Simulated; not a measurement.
# CuI2Ti, PBE: a self-consistent calculation at fixed positions

Program: an electronic-structure code (development build), plane waves with its own PAW datasets. The cell is a known structure type with other elements put in, then strained and with its atoms displaced. It was generated, and needn't be a real material.

## Input

Lengths are in Å, energies in eV and positions fractional. Keys for the starting density, mixing and convergence are left out.

```yaml
crystal:
  lattice:
    - [0.046058, 3.462316, 3.452677]
    - [3.429892, 0.059624, 3.439111]
    - [3.487609, 3.506467, 0.001907]
  atoms:
    - { symbol: Cu, position: [0.449467, 0.534116, 0.549587] }
    - { symbol: I, position: [0.805956, 0.761471, 0.698017] }
    - { symbol: I, position: [0.993894, 0.050435, 0.985749] }
    - { symbol: Ti, position: [0.223035, 0.229672, 0.243298] }
kpoints:
  mp_grid: { grid: [5, 5, 5], shift: [0.5, 0.0, 0.0] }
magnetization:
  spin_polarized: false
scf:
  occupations: { method: fermi_dirac }
  lower_state_search: "off"
hamiltonian:
  pseudopotentials: { kind: paw }
  xc: pbe
basis:
  ecutwfc: 420
```

## Result

- Free energy: -24146.6379 eV per cell, -6036.6595 eV per atom (its zero depends on the PAW datasets)
- Energy extrapolated to zero smearing: -24146.5580 eV per cell
- Valence electrons: 65
- k-points at the start of the run: 63
- Spin: not polarised

Electrons near each atom are the smooth valence density's integral over a sphere (radii in Å: Cu 1.40, I 1.40, Ti 1.40). The spheres may overlap, only waves up to 11 Å⁻¹ are summed, and the values aren't ionic charges.

| Atom | Electrons |
|---|---|
| Cu 1 | 18.46 |
| I 2 | 15.24 |
| I 3 | 15.27 |
| Ti 4 | 10.70 |

Long-wave Fourier components of the smooth valence density, as its integral over the cell times exp(-iG·r), in electrons:

| h k l | d, Å | Re | Im |
|---|---|---|---|
| 1 1 1 | 4.019 | -7.91 | -2.97 |
| 0 0 1 | 4.016 | -6.71 | 9.01 |
| 1 0 0 | 3.948 | 2.61 | -1.66 |
| 0 1 0 | 3.927 | -2.12 | 3.22 |
| 1 0 1 | 3.453 | 7.51 | 0.08 |
| 1 1 0 | 3.445 | 8.25 | 0.70 |
| 0 1 1 | 3.434 | 5.52 | -14.5 |
| 1 1 2 | 2.473 | 33.5 | -3.15 |
| 2 1 1 | 2.445 | 33.9 | -0.41 |
| 1 0 -1 | 2.437 | 31.1 | 2.87 |
| 0 1 -1 | 2.433 | 34.1 | -4.65 |
| 1 2 1 | 2.428 | 32.5 | -7.95 |
| 1 -1 0 | 2.399 | 32.5 | 7.40 |
| 2 1 2 | 2.100 | -1.11 | 4.44 |

This state isn't known to be the ground state.
